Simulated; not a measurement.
# Pb2O6TeCo, a composed functional: a self-consistent calculation at fixed positions

Program: an electronic-structure code (development build), plane waves with its own PAW datasets. The cell is a crystal's, with a point defect. It was generated, and needn't be a real material.

## Input

Lengths are in Å, energies in eV and positions fractional. Keys for the starting density, mixing and convergence are left out.

```yaml
crystal:
  lattice:
    - [-2.836846, 2.867963, 4.102739]
    - [2.86917, -2.892152, 4.142711]
    - [2.875428, 2.930733, -4.119848]
  atoms:
    - { symbol: Pb, position: [0.255011, 0.751563, 0.505737] }
    - { symbol: Pb, position: [0.745224, 0.245734, 0.493596] }
    - { symbol: O, position: [0.000895, 0.998582, 0.995682] }
    - { symbol: Te, position: [0.501455, 0.500152, 0.995766] }
    - { symbol: O, position: [0.263336, 0.260054, 0.516773] }
    - { symbol: O, position: [0.262201, 0.743296, 0.002821] }
    - { symbol: O, position: [0.743084, 0.7355, 0.472262] }
    - { symbol: O, position: [0.739357, 0.270565, 0.005003] }
    - { symbol: Co, position: [0.257081, 0.258433, 0.998334] }
    - { symbol: O, position: [0.741273, 0.738164, 0.99684] }
kpoints:
  mp_grid: { grid: [4, 4, 5], shift: [0.0, 0.0, 0.5] }
magnetization:
  spin_polarized: false
scf:
  occupations: { method: fermi_dirac }
  lower_state_search: "off"
hamiltonian:
  pseudopotentials: { kind: paw }
  xc: { exchange: { b88: 0.79, rpw86: 0.21 }, correlation: pbe }
total_charge: -1
basis:
  ecutwfc: 420
```

## Result

- Free energy: -39453.4526 eV per cell, -3945.3453 eV per atom (its zero depends on the PAW datasets)
- Energy extrapolated to zero smearing: -39453.3243 eV per cell
- Valence electrons: 98
- k-points at the start of the run: 42
- Spin: not polarised

Electrons near each atom are the smooth valence density's integral over a sphere (radii in Å: Pb 1.40, O 0.95, Te 1.40, Co 1.39). The spheres may overlap, only waves up to 11 Å⁻¹ are summed, and the values aren't ionic charges.

| Atom | Electrons |
|---|---|
| Pb 1 | 11.82 |
| Pb 2 | 11.82 |
| O 3 | 5.28 |
| Te 4 | 15.63 |
| O 5 | 5.61 |
| O 6 | 5.61 |
| O 7 | 5.62 |
| O 8 | 5.66 |
| Co 9 | 17.19 |
| O 10 | 5.63 |

Long-wave Fourier components of the smooth valence density, as its integral over the cell times exp(-iG·r), in electrons:

| h k l | d, Å | Re | Im |
|---|---|---|---|
| 0 1 -1 | 4.756 | -9.42 | -9.24 |
| 0 1 0 | 4.731 | -9.61 | -9.42 |
| 1 0 0 | 4.730 | -10.1 | -9.40 |
| 1 0 -1 | 4.696 | -9.83 | -9.19 |
| 1 1 -1 | 4.123 | -1.40 | -0.14 |
| 0 0 1 | 4.108 | 17.1 | 0.05 |
| 1 -1 0 | 4.054 | 17.1 | -0.71 |
| 1 1 0 | 2.912 | 10.9 | 0.48 |
| 1 1 -2 | 2.908 | 10.9 | 1.18 |
| 0 2 -1 | 2.905 | 10.9 | 1.45 |
| 1 -1 1 | 2.899 | 27.0 | 0.24 |
| 2 0 -1 | 2.876 | 10.6 | -0.36 |
| 1 -1 -1 | 2.872 | 26.8 | -0.80 |
| 1 2 -2 | 2.489 | -2.56 | 7.61 |

This state isn't known to be the ground state.
